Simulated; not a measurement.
# Ti6C4Al2, PBE: a self-consistent calculation at fixed positions

Program: an electronic-structure code (development build), plane waves with its own PAW datasets. The cell is disordered. It was generated, and needn't be a real material.

## Input

Lengths are in Å, energies in eV and positions fractional. Keys for the starting density, mixing and convergence are left out.

```yaml
crystal:
  lattice:
    - [5.490801, 0.155403, -0.566228]
    - [-1.143138, 5.695838, -0.23624]
    - [-0.180423, -0.086997, 5.513992]
  atoms:
    - { symbol: Ti, position: [0.24389, 0.722793, 0.551807] }
    - { symbol: Ti, position: [0.221344, 0.509639, 0.985958] }
    - { symbol: C, position: [0.469906, 0.208576, 0.013708] }
    - { symbol: C, position: [0.803832, 0.232858, 0.104465] }
    - { symbol: C, position: [0.929551, 0.408371, 0.646332] }
    - { symbol: C, position: [0.9617, 0.49626, 0.26786] }
    - { symbol: Ti, position: [0.582332, 0.47252, 0.373977] }
    - { symbol: Ti, position: [0.620562, 0.103306, 0.66752] }
    - { symbol: Ti, position: [0.779921, 0.700004, 0.832414] }
    - { symbol: Ti, position: [0.850422, 0.905821, 0.306654] }
    - { symbol: Al, position: [0.078004, 0.08511, 0.811108] }
    - { symbol: Al, position: [0.167077, 0.267528, 0.458834] }
kpoints:
  mp_grid: { grid: [4, 3, 4], shift: [0.0, 0.0, 0.0] }
magnetization:
  spin_polarized: false
scf:
  occupations: { method: fermi_dirac }
  lower_state_search: "off"
hamiltonian:
  pseudopotentials: { kind: paw }
  xc: pbe
basis:
  ecutwfc: 420
```

## Result

- Free energy: -17069.1353 eV per cell, -1422.4279 eV per atom (its zero depends on the PAW datasets)
- Energy extrapolated to zero smearing: -17068.9340 eV per cell
- Valence electrons: 94
- k-points at the start of the run: 26
- Spin: not polarised

Electrons near each atom are the smooth valence density's integral over a sphere (radii in Å: Ti 1.40, C 1.06, Al 1.40). The spheres may overlap, only waves up to 11 Å⁻¹ are summed, and the values aren't ionic charges.

| Atom | Electrons |
|---|---|
| Ti 1 | 10.99 |
| Ti 2 | 10.98 |
| C 3 | 3.50 |
| C 4 | 3.59 |
| C 5 | 3.74 |
| C 6 | 3.74 |
| Ti 7 | 11.13 |
| Ti 8 | 11.04 |
| Ti 9 | 10.90 |
| Ti 10 | 10.93 |
| Al 11 | 2.47 |
| Al 12 | 2.77 |

Long-wave Fourier components of the smooth valence density, as its integral over the cell times exp(-iG·r), in electrons:

| h k l | d, Å | Re | Im |
|---|---|---|---|
| 0 1 0 | 5.720 | -12.1 | 6.66 |
| 0 0 1 | 5.452 | -7.68 | 3.31 |
| 1 0 0 | 5.389 | 0.60 | 12.2 |
| 1 -1 0 | 4.311 | -3.10 | 2.88 |
| 1 0 -1 | 4.147 | 2.48 | 0.44 |
| 0 1 -1 | 4.100 | -2.71 | -8.40 |
| 0 1 1 | 3.809 | -7.50 | -1.33 |
| 1 1 0 | 3.623 | 2.65 | 20.4 |
| 1 0 1 | 3.581 | 6.20 | -6.31 |
| 1 -1 -1 | 3.487 | 5.32 | 17.4 |
| 1 -1 1 | 3.285 | 5.43 | -7.66 |
| 1 1 -1 | 3.241 | -13.6 | 14.6 |
| 0 2 0 | 2.860 | 4.78 | -4.85 |
| 1 1 1 | 2.835 | -13.3 | -5.84 |

This state isn't known to be the ground state.
